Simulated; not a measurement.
# Sn3Sc3Pd6, PBE: a self-consistent calculation at fixed positions

Program: an electronic-structure code (development build), plane waves with its own PAW datasets. The cell is a slab in vacuum. It was generated, and needn't be a real material.

## Input

Lengths are in Å, energies in eV and positions fractional. Keys for the starting density, mixing and convergence are left out.

```yaml
crystal:
  lattice:
    - [4.71748, 0.0, 0.0]
    - [2.502848, -3.941019, 0.0]
    - [0.0, 0.0, 28.0730817]
  atoms:
    - { symbol: Sn, position: [0.832173, 0.766627, 0.40987888] }
    - { symbol: Sn, position: [0.207103, 0.044734, 0.55391287] }
    - { symbol: Sn, position: [0.612419, 0.316985, 0.69721885] }
    - { symbol: Sc, position: [0.15006, 0.106726, 0.33787725] }
    - { symbol: Sc, position: [0.526853, 0.409406, 0.48372725] }
    - { symbol: Sc, position: [0.916775, 0.680128, 0.62533209] }
    - { symbol: Pd, position: [0.492765, 0.433143, 0.37033641] }
    - { symbol: Pd, position: [0.867767, 0.726734, 0.51576716] }
    - { symbol: Pd, position: [0.231381, 0.034, 0.66360365] }
    - { symbol: Pd, position: [0.780473, 0.805111, 0.30278115] }
    - { symbol: Pd, position: [0.172823, 0.073929, 0.44465232] }
    - { symbol: Pd, position: [0.54874, 0.39719, 0.59075255] }
kpoints:
  mp_grid: { grid: [5, 5, 1], shift: [0.5, 0.0, 0.0] }
magnetization:
  spin_polarized: false
scf:
  occupations: { method: fermi_dirac }
  lower_state_search: "off"
hamiltonian:
  pseudopotentials: { kind: paw }
  xc: pbe
efield:
  axis: 3
  dipole_correction: true
  amplitude: 0.116
basis:
  ecutwfc: 420
```

## Result

- Free energy: -66323.6442 eV per cell, -5526.9703 eV per atom (its zero depends on the PAW datasets)
- Energy extrapolated to zero smearing: -66323.5120 eV per cell
- Valence electrons: 183
- k-points at the start of the run: 13
- Spin: not polarised

Electrons near each atom are the smooth valence density's integral over a sphere (radii in Å: Sn 1.40, Sc 1.40, Pd 1.40). The spheres may overlap, only waves up to 11 Å⁻¹ are summed, and the values aren't ionic charges.

| Atom | Electrons |
|---|---|
| Sn 1 | 12.26 |
| Sn 2 | 12.28 |
| Sn 3 | 12.15 |
| Sc 4 | 9.44 |
| Sc 5 | 9.50 |
| Sc 6 | 9.48 |
| Pd 7 | 17.24 |
| Pd 8 | 17.29 |
| Pd 9 | 17.26 |
| Pd 10 | 17.10 |
| Pd 11 | 17.28 |
| Pd 12 | 17.31 |

Long-wave Fourier components of the smooth valence density, as its integral over the cell times exp(-iG·r), in electrons:

| h k l | d, Å | Re | Im |
|---|---|---|---|
| 0 0 1 | 28.073 | -131 | -1.68 |
| 0 0 2 | 14.037 | 26.2 | 1.11 |
| 0 0 3 | 9.358 | 35.4 | 0.73 |
| 0 0 4 | 7.018 | -23.2 | -1.35 |
| 0 0 5 | 5.615 | -12.9 | 0.72 |
| 0 0 6 | 4.679 | 18.5 | -1.25 |
| 1 1 0 | 4.113 | 2.30 | -2.16 |
| 1 1 1 | 4.069 | 6.16 | 18.0 |
| 1 1 -1 | 4.069 | -10.6 | -11.9 |
| 0 0 7 | 4.010 | 3.82 | 3.32 |
| 1 0 0 | 3.982 | -3.54 | 5.78 |
| 1 1 2 | 3.947 | -6.33 | -11.5 |
| 1 1 -2 | 3.947 | 6.68 | 5.61 |
| 1 0 1 | 3.943 | 10.6 | -6.68 |

This state isn't known to be the ground state.
